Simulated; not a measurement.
# O2Sb4Ba4Mn4, PBE +U: a self-consistent calculation at fixed positions

Program: an electronic-structure code (development build), plane waves with its own PAW datasets. The cell matches entry 7221468 of the Crystallography Open Database, at 1.018 times its volume per atom.

## Input

Lengths are in Å, energies in eV and positions fractional. Keys for the starting density, mixing and convergence are left out.

```yaml
crystal:
  lattice:
    - [4.73775608, 0.0, 0.0]
    - [-2.36887804, 4.10301748, 0.0]
    - [0.0, 0.0, 20.15809595]
  atoms:
    - { symbol: O, position: [0.3333, 0.6667, 0.75] }
    - { symbol: O, position: [0.6666, 0.3333, 0.25] }
    - { symbol: Sb, position: [0.3333, 0.6667, 0.3873] }
    - { symbol: Sb, position: [0.6666, 0.3333, 0.8873] }
    - { symbol: Sb, position: [0.3333, 0.6667, 0.1127] }
    - { symbol: Sb, position: [0.6667, 0.3334, 0.6127] }
    - { symbol: Ba, position: [0.0, 0.0, 0.25] }
    - { symbol: Ba, position: [0.0, 0.0, 0.75] }
    - { symbol: Ba, position: [0.0, 0.0, 0.0] }
    - { symbol: Ba, position: [0.0, 0.0, 0.5] }
    - { symbol: Mn, position: [0.3333, 0.6667, 0.6495], spin: 4.5 }
    - { symbol: Mn, position: [0.6666, 0.3333, 0.1495], spin: 4.5 }
    - { symbol: Mn, position: [0.3333, 0.6667, 0.8505], spin: -4.5 }
    - { symbol: Mn, position: [0.6667, 0.3334, 0.3505], spin: -4.5 }
kpoints:
  mp_grid: { grid: [5, 5, 1], shift: [0.0, 0.0, 0.0] }
magnetization:
  spin_polarized: true
scf:
  occupations: { method: cold, width: 0.0123 }
hamiltonian:
  pseudopotentials: { kind: paw }
  xc: pbe
  hubbard:
    projectors: all-electron-ortho-atomic
    sites: [{ species: Mn, l: d, u: 4.62, j: 0.53 }]
basis:
  ecutwfc: 420
```

## Result

- Free energy: -66471.6401 eV per cell, -4747.9743 eV per atom (its zero depends on the PAW datasets)
- Energy extrapolated to zero smearing: -66471.6401 eV per cell
- Valence electrons: 172
- k-points at the start of the run: 13
- Spin: collinear
- Total spin moment of the cell: about 0.0 μB

Electrons near each atom are the smooth valence density's integral over a sphere (radii in Å: O 0.95, Sb 1.40, Ba 1.40, Mn 1.40). The spheres may overlap, only waves up to 11 Å⁻¹ are summed, and the values aren't ionic charges. The spin moments are the program's own, from other spheres that don't overlap.

| Atom | Electrons | Spin moment, μB |
|---|---|---|
| O 1 | 5.67 | 0.00 |
| O 2 | 5.67 | 0.00 |
| Sb 3 | 13.25 | 0.03 |
| Sb 4 | 13.25 | 0.03 |
| Sb 5 | 13.25 | -0.03 |
| Sb 6 | 13.25 | -0.03 |
| Ba 7 | 7.39 | 0.00 |
| Ba 8 | 7.39 | 0.00 |
| Ba 9 | 7.35 | 0.00 |
| Ba 10 | 7.35 | 0.00 |
| Mn 11 | 14.02 | 3.91 |
| Mn 12 | 14.02 | 3.91 |
| Mn 13 | 14.02 | -3.91 |
| Mn 14 | 14.02 | -3.91 |

Long-wave Fourier components of the smooth valence density, as its integral over the cell times exp(-iG·r), in electrons:

| h k l | d, Å | Re | Im |
|---|---|---|---|
| 0 0 2 | 10.079 | -20.5 | 0.00 |
| 0 0 4 | 5.040 | -51.5 | 0.00 |
| 0 1 0 | 4.103 | -30.1 | 0.01 |
| 1 0 0 | 4.103 | -30.1 | -0.01 |
| 1 -1 0 | 4.103 | -30.2 | -0.02 |
| 0 1 1 | 4.021 | -17.4 | 0.00 |
| 0 1 -1 | 4.021 | 17.4 | -0.01 |
| 1 0 1 | 4.021 | 17.4 | 0.00 |
| 1 0 -1 | 4.021 | -17.4 | -0.01 |
| 1 -1 1 | 4.021 | -17.4 | -0.01 |
| 1 -1 -1 | 4.021 | 17.4 | 0.01 |
| 0 1 2 | 3.800 | 8.77 | 0.00 |
| 0 1 -2 | 3.800 | 8.77 | 0.00 |
| 1 0 2 | 3.800 | 8.77 | 0.00 |

This state isn't known to be the ground state.
